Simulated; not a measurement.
# F2Te4As2, PBE: a self-consistent calculation at fixed positions

Program: an electronic-structure code (development build), plane waves with its own PAW datasets. The cell is a known structure type with other elements put in, at an estimated volume. It was generated, and needn't be a real material.

## Input

Lengths are in Å, energies in eV and positions fractional. Keys for the starting density, mixing and convergence are left out.

```yaml
crystal:
  lattice:
    - [0.0, 6.148326, 0.0]
    - [6.148326, 0.0, 0.0]
    - [3.074163, 3.074163, -5.83739]
  atoms:
    - { symbol: F, position: [0.0, 0.0, 0.0] }
    - { symbol: F, position: [0.75, 0.25, 0.5] }
    - { symbol: Te, position: [0.375, 0.385, 0.75] }
    - { symbol: Te, position: [0.615, 0.125, 0.25] }
    - { symbol: Te, position: [0.875, 0.865, 0.75] }
    - { symbol: Te, position: [0.135, 0.625, 0.25] }
    - { symbol: As, position: [0.5, 0.5, 0.0] }
    - { symbol: As, position: [0.25, 0.75, 0.5] }
kpoints:
  mp_grid: { grid: [4, 4, 3], shift: [0.5, 0.5, 0.5] }
magnetization:
  spin_polarized: false
scf:
  occupations: { method: fermi_dirac }
  lower_state_search: "off"
hamiltonian:
  pseudopotentials: { kind: paw }
  xc: pbe
basis:
  ecutwfc: 420
```

## Result

- Free energy: -39243.5190 eV per cell, -4905.4399 eV per atom (its zero depends on the PAW datasets)
- Energy extrapolated to zero smearing: -39243.4088 eV per cell
- Valence electrons: 108
- k-points at the start of the run: 16
- Spin: not polarised

Electrons near each atom are the smooth valence density's integral over a sphere (radii in Å: F 0.96, Te 1.40, As 1.40). The spheres may overlap, only waves up to 11 Å⁻¹ are summed, and the values aren't ionic charges.

| Atom | Electrons |
|---|---|
| F 1 | 6.61 |
| F 2 | 6.61 |
| Te 3 | 14.00 |
| Te 4 | 14.00 |
| Te 5 | 14.00 |
| Te 6 | 14.00 |
| As 7 | 14.13 |
| As 8 | 14.13 |

Long-wave Fourier components of the smooth valence density, as its integral over the cell times exp(-iG·r), in electrons:

| h k l | d, Å | Re | Im |
|---|---|---|---|
| 0 1 0 | 5.440 | -7.52 | 7.52 |
| 0 1 1 | 5.440 | -7.52 | -7.52 |
| 1 0 0 | 5.440 | -7.52 | -7.52 |
| 1 0 1 | 5.440 | -7.52 | 7.52 |
| 1 1 0 | 3.487 | 33.6 | 41.9 |
| 1 1 2 | 3.487 | 33.6 | -41.9 |
| 1 -1 1 | 3.487 | 33.6 | 41.9 |
| 1 -1 -1 | 3.487 | 33.6 | -41.9 |
| 0 1 2 | 3.288 | -3.79 | 3.79 |
| 0 1 -1 | 3.288 | -3.79 | -3.79 |
| 1 0 2 | 3.288 | -3.79 | -3.79 |
| 1 0 -1 | 3.288 | -3.79 | 3.79 |
| 0 2 1 | 3.074 | -6.47 | 0.00 |
| 2 0 1 | 3.074 | -6.47 | 0.00 |

This state isn't known to be the ground state.
